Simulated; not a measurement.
# I6Si2, a composed functional: a self-consistent calculation at fixed positions

Program: an electronic-structure code (development build), plane waves with its own PAW datasets. The cell is strained, with displaced atoms. It was generated, and needn't be a real material.

## Input

Lengths are in Å, energies in eV and positions fractional. Keys for the starting density, mixing and convergence are left out.

```yaml
crystal:
  lattice:
    - [7.091158, -0.03248, 0.056861]
    - [-3.573708, 6.069875, -0.119678]
    - [-3.496019, 1.924909, 7.192945]
  atoms:
    - { symbol: I, position: [0.414354, 0.241403, 0.2606] }
    - { symbol: I, position: [0.757238, 0.899518, 0.255897] }
    - { symbol: I, position: [0.098852, 0.60025, 0.251238] }
    - { symbol: I, position: [0.598157, 0.761061, 0.743184] }
    - { symbol: I, position: [0.237739, 0.090706, 0.737177] }
    - { symbol: I, position: [0.901879, 0.406247, 0.749091] }
    - { symbol: Si, position: [0.05793, 0.954424, 0.163466] }
    - { symbol: Si, position: [0.938541, 0.050829, 0.843105] }
kpoints:
  mp_grid: { grid: [3, 3, 3], shift: [0.5, 0.5, 0.5] }
magnetization:
  spin_polarized: false
scf:
  occupations: { method: fermi_dirac }
  lower_state_search: "off"
hamiltonian:
  pseudopotentials: { kind: paw }
  xc: { exchange: r2scan, correlation: pbe }
basis:
  ecutwfc: 500
```

## Result

- Free energy: -46447.0385 eV per cell, -5805.8798 eV per atom (its zero depends on the PAW datasets)
- Energy extrapolated to zero smearing: -46447.0385 eV per cell
- Valence electrons: 110
- k-points at the start of the run: 14
- Spin: not polarised

Electrons near each atom are the smooth valence density's integral over a sphere (radii in Å: I 1.40, Si 1.40). The spheres may overlap, only waves up to 11 Å⁻¹ are summed, and the values aren't ionic charges.

| Atom | Electrons |
|---|---|
| I 1 | 15.18 |
| I 2 | 15.17 |
| I 3 | 15.13 |
| I 4 | 15.20 |
| I 5 | 15.13 |
| I 6 | 15.14 |
| Si 7 | 3.75 |
| Si 8 | 3.70 |

Long-wave Fourier components of the smooth valence density, as its integral over the cell times exp(-iG·r), in electrons:

| h k l | d, Å | Re | Im |
|---|---|---|---|
| 0 0 1 | 7.249 | -0.27 | -0.07 |
| 0 1 0 | 5.876 | 7.16 | 1.11 |
| 1 0 0 | 5.866 | 6.24 | 0.96 |
| 1 -1 -1 | 5.866 | 5.60 | 0.62 |
| 1 -1 0 | 5.415 | 7.00 | -1.13 |
| 1 0 -1 | 5.319 | 8.68 | -0.17 |
| 0 1 1 | 5.221 | 6.40 | 0.84 |
| 0 1 -1 | 4.106 | -3.73 | 0.25 |
| 1 0 1 | 4.054 | -1.62 | 1.61 |
| 1 -1 -2 | 4.013 | -1.69 | 1.46 |
| 0 0 2 | 3.624 | -70.5 | -0.36 |
| 1 -1 1 | 3.599 | -3.28 | 1.01 |
| 2 -1 -1 | 3.545 | -34.0 | 0.81 |
| 1 0 -2 | 3.542 | -0.02 | -0.29 |

This state isn't known to be the ground state.
